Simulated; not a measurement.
# GaAg5, r2SCAN: a self-consistent calculation at fixed positions

Program: an electronic-structure code (development build), plane waves with its own PAW datasets. The cell is a known structure type with other elements put in, then strained and with its atoms displaced. It was generated, and needn't be a real material.

## Input

Lengths are in Å, energies in eV and positions fractional. Keys for the starting density, mixing and convergence are left out.

```yaml
crystal:
  lattice:
    - [5.575485, -0.069997, 0.069038]
    - [-2.848362, 4.818695, 0.002777]
    - [0.054869, 0.034227, 4.388961]
  atoms:
    - { symbol: Ga, position: [0.004664, 0.984825, 0.970115] }
    - { symbol: Ag, position: [0.275725, 0.661686, 0.027045] }
    - { symbol: Ag, position: [0.664216, 0.329519, 0.02811] }
    - { symbol: Ag, position: [0.507981, 0.005822, 0.434341] }
    - { symbol: Ag, position: [0.425091, 0.46339, 0.488911] }
    - { symbol: Ag, position: [0.020383, 0.551707, 0.491046] }
kpoints:
  mp_grid: { grid: [4, 4, 4], shift: [0.5, 0.5, 0.0] }
magnetization:
  spin_polarized: false
scf:
  occupations: { method: fermi_dirac }
  lower_state_search: "off"
hamiltonian:
  pseudopotentials: { kind: paw }
  xc: r2scan
basis:
  ecutwfc: 500
```

## Result

- Free energy: -41806.8274 eV per cell, -6967.8046 eV per atom (its zero depends on the PAW datasets)
- Energy extrapolated to zero smearing: -41806.7917 eV per cell
- Valence electrons: 108
- k-points at the start of the run: 32
- Spin: not polarised

Electrons near each atom are the smooth valence density's integral over a sphere (radii in Å: Ga 1.40, Ag 1.40). The spheres may overlap, only waves up to 11 Å⁻¹ are summed, and the values aren't ionic charges.

| Atom | Electrons |
|---|---|
| Ga 1 | 11.60 |
| Ag 2 | 18.36 |
| Ag 3 | 18.25 |
| Ag 4 | 18.35 |
| Ag 5 | 18.17 |
| Ag 6 | 18.39 |

Long-wave Fourier components of the smooth valence density, as its integral over the cell times exp(-iG·r), in electrons:

| h k l | d, Å | Re | Im |
|---|---|---|---|
| 1 -1 0 | 4.869 | -25.6 | -3.75 |
| 0 1 0 | 4.782 | -19.9 | 1.47 |
| 1 0 0 | 4.763 | -14.2 | -10.9 |
| 0 0 1 | 4.388 | -4.12 | -11.6 |
| 1 -1 1 | 3.282 | 4.79 | 5.32 |
| 1 0 1 | 3.275 | 10.9 | 14.0 |
| 0 1 1 | 3.259 | 8.91 | 0.09 |
| 1 -1 -1 | 3.237 | 5.13 | -14.4 |
| 0 1 -1 | 3.207 | 9.79 | -0.58 |
| 1 0 -1 | 3.180 | 11.6 | -3.55 |
| 1 -2 0 | 2.798 | 18.3 | 6.80 |
| 2 -1 0 | 2.786 | 20.6 | -2.93 |
| 1 1 0 | 2.737 | 17.9 | 19.3 |
| 2 -2 0 | 2.435 | 33.7 | 5.49 |

This state isn't known to be the ground state.
